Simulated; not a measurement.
# F6PdZn, r2SCAN: a self-consistent calculation at fixed positions

Program: an electronic-structure code (development build), plane waves with its own PAW datasets. The cell is strained, with displaced atoms. It was generated, and needn't be a real material.

## Input

Lengths are in Å, energies in eV and positions fractional. Keys for the starting density, mixing and convergence are left out.

```yaml
crystal:
  lattice:
    - [2.457797, 4.167816, -0.077868]
    - [-2.551254, 4.221774, 0.040984]
    - [-0.078415, -2.816162, 4.498304]
  atoms:
    - { symbol: F, position: [0.242691, 0.61969, 0.762995] }
    - { symbol: F, position: [0.936219, 0.235019, 0.787076] }
    - { symbol: F, position: [0.639549, 0.912165, 0.789498] }
    - { symbol: F, position: [0.738208, 0.38104, 0.249829] }
    - { symbol: F, position: [0.070363, 0.775583, 0.232641] }
    - { symbol: F, position: [0.384956, 0.068877, 0.2299] }
    - { symbol: Pd, position: [0.003387, 0.003605, 0.015637] }
    - { symbol: Zn, position: [0.497823, 0.504541, 0.503031] }
kpoints:
  mp_grid: { grid: [5, 4, 4], shift: [0.5, 0.5, 0.0] }
magnetization:
  spin_polarized: false
scf:
  occupations: { method: fermi_dirac, width: 0.1109 }
  lower_state_search: "off"
hamiltonian:
  pseudopotentials: { kind: paw }
  xc: r2scan
basis:
  ecutwfc: 500
```

## Result

- Free energy: -15166.1642 eV per cell, -1895.7705 eV per atom (its zero depends on the PAW datasets)
- Energy extrapolated to zero smearing: -15166.1640 eV per cell
- Valence electrons: 72
- k-points at the start of the run: 40
- Spin: not polarised

Electrons near each atom are the smooth valence density's integral over a sphere (radii in Å: F 0.96, Pd 1.40, Zn 1.40). The spheres may overlap, only waves up to 11 Å⁻¹ are summed, and the values aren't ionic charges.

| Atom | Electrons |
|---|---|
| F 1 | 6.71 |
| F 2 | 6.78 |
| F 3 | 6.87 |
| F 4 | 6.73 |
| F 5 | 6.83 |
| F 6 | 6.85 |
| Pd 7 | 19.24 |
| Zn 8 | 11.36 |

Long-wave Fourier components of the smooth valence density, as its integral over the cell times exp(-iG·r), in electrons:

| h k l | d, Å | Re | Im |
|---|---|---|---|
| 0 0 1 | 4.482 | 9.34 | -1.47 |
| 0 1 0 | 4.175 | 7.59 | 0.56 |
| 1 1 -1 | 4.015 | 5.42 | 1.57 |
| 1 0 0 | 4.005 | 6.52 | 0.01 |
| 1 0 -1 | 3.673 | 23.5 | 0.23 |
| 0 1 -1 | 3.586 | 25.3 | 1.72 |
| 1 1 0 | 3.543 | 24.5 | -0.37 |
| 0 1 1 | 2.706 | 18.0 | -2.29 |
| 1 1 -2 | 2.635 | 13.7 | 1.35 |
| 1 0 1 | 2.581 | 16.7 | 0.32 |
| 1 -1 0 | 2.502 | 5.27 | 0.23 |
| 1 2 -1 | 2.464 | 5.39 | -0.15 |
| 2 1 -1 | 2.418 | -1.02 | -0.25 |
| 1 0 -2 | 2.322 | 2.74 | 0.81 |

This state isn't known to be the ground state.
